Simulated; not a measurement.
# Pt2Cs4Br12, r2SCAN: a self-consistent calculation at fixed positions

Program: an electronic-structure code (development build), plane waves with its own PAW datasets. The cell is disordered. It was generated, and needn't be a real material.

## Input

Lengths are in Å, energies in eV and positions fractional. Keys for the starting density, mixing and convergence are left out.

```yaml
crystal:
  lattice:
    - [8.563318, -0.280959, 0.475782]
    - [0.207235, 7.942741, 0.216673]
    - [-0.398263, -1.663169, 8.848058]
  atoms:
    - { symbol: Pt, position: [0.079907, 0.786618, 0.67949] }
    - { symbol: Pt, position: [0.222464, 0.569662, 0.962308] }
    - { symbol: Cs, position: [0.762605, 0.010316, 0.479558] }
    - { symbol: Cs, position: [0.877937, 0.501333, 0.390105] }
    - { symbol: Cs, position: [0.342973, 0.670782, 0.345914] }
    - { symbol: Cs, position: [0.52448, 0.451545, 0.705237] }
    - { symbol: Br, position: [0.760381, 0.829633, 0.814483] }
    - { symbol: Br, position: [0.574545, 0.75527, 0.043492] }
    - { symbol: Br, position: [0.022076, 0.329972, 0.046205] }
    - { symbol: Br, position: [0.348262, 0.002618, 0.704024] }
    - { symbol: Br, position: [0.772955, 0.030681, 0.096033] }
    - { symbol: Br, position: [0.139448, 0.204391, 0.579797] }
    - { symbol: Br, position: [0.40807, 0.282115, 0.071671] }
    - { symbol: Br, position: [0.42135, 0.09134, 0.297283] }
    - { symbol: Br, position: [0.832183, 0.17087, 0.845982] }
    - { symbol: Br, position: [0.976342, 0.461459, 0.761124] }
    - { symbol: Br, position: [0.110393, 0.142964, 0.264265] }
    - { symbol: Br, position: [0.696883, 0.428534, 0.044621] }
kpoints:
  mp_grid: { grid: [2, 3, 2], shift: [0.5, 0.5, 0.5] }
magnetization:
  spin_polarized: false
scf:
  occupations: { method: fermi_dirac, width: 0.0764 }
  lower_state_search: "off"
hamiltonian:
  pseudopotentials: { kind: paw }
  xc: r2scan
basis:
  ecutwfc: 500
```

## Result

- Free energy: -81330.5787 eV per cell, -4518.3655 eV per atom (its zero depends on the PAW datasets)
- Energy extrapolated to zero smearing: -81330.4087 eV per cell
- Valence electrons: 156
- k-points at the start of the run: 6
- Spin: not polarised

Electrons near each atom are the smooth valence density's integral over a sphere (radii in Å: Pt 1.40, Cs 1.40, Br 1.40). The spheres may overlap, only waves up to 11 Å⁻¹ are summed, and the values aren't ionic charges.

| Atom | Electrons |
|---|---|
| Pt 1 | 16.60 |
| Pt 2 | 16.60 |
| Cs 3 | 6.69 |
| Cs 4 | 6.69 |
| Cs 5 | 6.68 |
| Cs 6 | 6.68 |
| Br 7 | 6.03 |
| Br 8 | 6.01 |
| Br 9 | 6.04 |
| Br 10 | 5.99 |
| Br 11 | 6.06 |
| Br 12 | 6.02 |
| Br 13 | 5.97 |
| Br 14 | 6.06 |
| Br 15 | 6.11 |
| Br 16 | 6.01 |
| Br 17 | 5.99 |
| Br 18 | 6.05 |

Long-wave Fourier components of the smooth valence density, as its integral over the cell times exp(-iG·r), in electrons:

| h k l | d, Å | Re | Im |
|---|---|---|---|
| 0 0 1 | 8.896 | 15.3 | 17.0 |
| 1 0 0 | 8.580 | 15.6 | -10.8 |
| 0 1 0 | 7.848 | -8.14 | 2.26 |
| 0 1 -1 | 6.412 | -3.50 | -1.39 |
| 1 0 1 | 6.225 | -4.91 | 17.1 |
| 1 0 -1 | 6.128 | -10.6 | -15.0 |
| 1 -1 0 | 5.798 | -10.3 | 10.1 |
| 1 1 0 | 5.783 | 4.75 | 12.9 |
| 0 1 1 | 5.470 | -35.2 | -7.64 |
| 1 -1 1 | 5.170 | 8.01 | 19.2 |
| 1 1 -1 | 5.103 | 15.1 | -0.49 |
| 1 1 1 | 4.629 | -12.8 | 18.4 |
| 1 -1 -1 | 4.596 | -14.3 | 24.5 |
| 0 0 2 | 4.448 | 0.17 | -6.54 |

This state isn't known to be the ground state.
